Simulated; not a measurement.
# RbAlMo2O8, r2SCAN with spin-orbit coupling: a self-consistent calculation at fixed positions

Program: an electronic-structure code (development build), plane waves with its own PAW datasets. The cell is a known structure type with other elements put in, at an estimated volume. It was generated, and needn't be a real material.

## Input

Lengths are in Å, energies in eV and positions fractional. Keys for the starting density, mixing and convergence are left out.

```yaml
crystal:
  lattice:
    - [5.553562, 0.0, 0.0]
    - [-2.776781, 4.809529, 0.0]
    - [0.0, 0.0, 8.040709]
  atoms:
    - { symbol: Rb, position: [0.0, 0.0, 0.0] }
    - { symbol: Al, position: [0.0, 0.0, 0.5] }
    - { symbol: Mo, position: [0.33333, 0.66667, 0.70401] }
    - { symbol: Mo, position: [0.66667, 0.33333, 0.29599] }
    - { symbol: O, position: [0.33333, 0.66667, 0.9182] }
    - { symbol: O, position: [0.66667, 0.33333, 0.0818] }
    - { symbol: O, position: [0.1585, 0.317, 0.6377] }
    - { symbol: O, position: [0.683, 0.8415, 0.6377] }
    - { symbol: O, position: [0.1585, 0.8415, 0.6377] }
    - { symbol: O, position: [0.317, 0.1585, 0.3623] }
    - { symbol: O, position: [0.8415, 0.683, 0.3623] }
    - { symbol: O, position: [0.8415, 0.1585, 0.3623] }
kpoints:
  mp_grid: { grid: [4, 4, 3], shift: [0.0, 0.0, 0.0] }
magnetization:
  noncollinear: true
  spin_orbit: true
scf:
  occupations: { method: fermi_dirac }
hamiltonian:
  pseudopotentials: { kind: paw_fr }
  xc: r2scan
basis:
  ecutwfc: 500
```

## Result

- Free energy: -18294.7744 eV per cell, -1524.5645 eV per atom (its zero depends on the PAW datasets)
- Energy extrapolated to zero smearing: -18294.7744 eV per cell
- Valence electrons: 88
- k-points at the start of the run: 9
- Spin: spinor wavefunctions, with every site's spin moment under 0.01 μB

Electrons near each atom are the smooth valence density's integral over a sphere (radii in Å: Rb 1.40, Al 1.40, Mo 1.40, O 0.95). The spheres may overlap, only waves up to 11 Å⁻¹ are summed, and the values aren't ionic charges.

| Atom | Electrons |
|---|---|
| Rb 1 | 7.44 |
| Al 2 | 3.80 |
| Mo 3 | 14.55 |
| Mo 4 | 14.55 |
| O 5 | 5.75 |
| O 6 | 5.75 |
| O 7 | 5.85 |
| O 8 | 5.85 |
| O 9 | 5.85 |
| O 10 | 5.85 |
| O 11 | 5.85 |
| O 12 | 5.85 |

Long-wave Fourier components of the smooth valence density, as its integral over the cell times exp(-iG·r), in electrons:

| h k l | d, Å | Re | Im |
|---|---|---|---|
| 0 0 1 | 8.041 | -14.0 | 0.00 |
| 0 1 0 | 4.809 | -0.79 | 0.00 |
| 1 0 0 | 4.809 | -0.79 | 0.00 |
| 1 -1 0 | 4.809 | -0.79 | 0.00 |
| 0 1 1 | 4.128 | -28.3 | 0.00 |
| 0 1 -1 | 4.128 | 24.7 | 0.00 |
| 1 0 1 | 4.128 | 24.7 | 0.00 |
| 1 0 -1 | 4.128 | -28.3 | 0.00 |
| 1 -1 1 | 4.128 | -28.3 | 0.00 |
| 1 -1 -1 | 4.128 | 24.7 | 0.00 |
| 0 0 2 | 4.020 | -8.78 | 0.00 |
| 0 1 2 | 3.085 | 15.2 | 0.00 |
| 0 1 -2 | 3.085 | 0.36 | 0.00 |
| 1 0 2 | 3.085 | 0.36 | 0.00 |

This state isn't known to be the ground state.
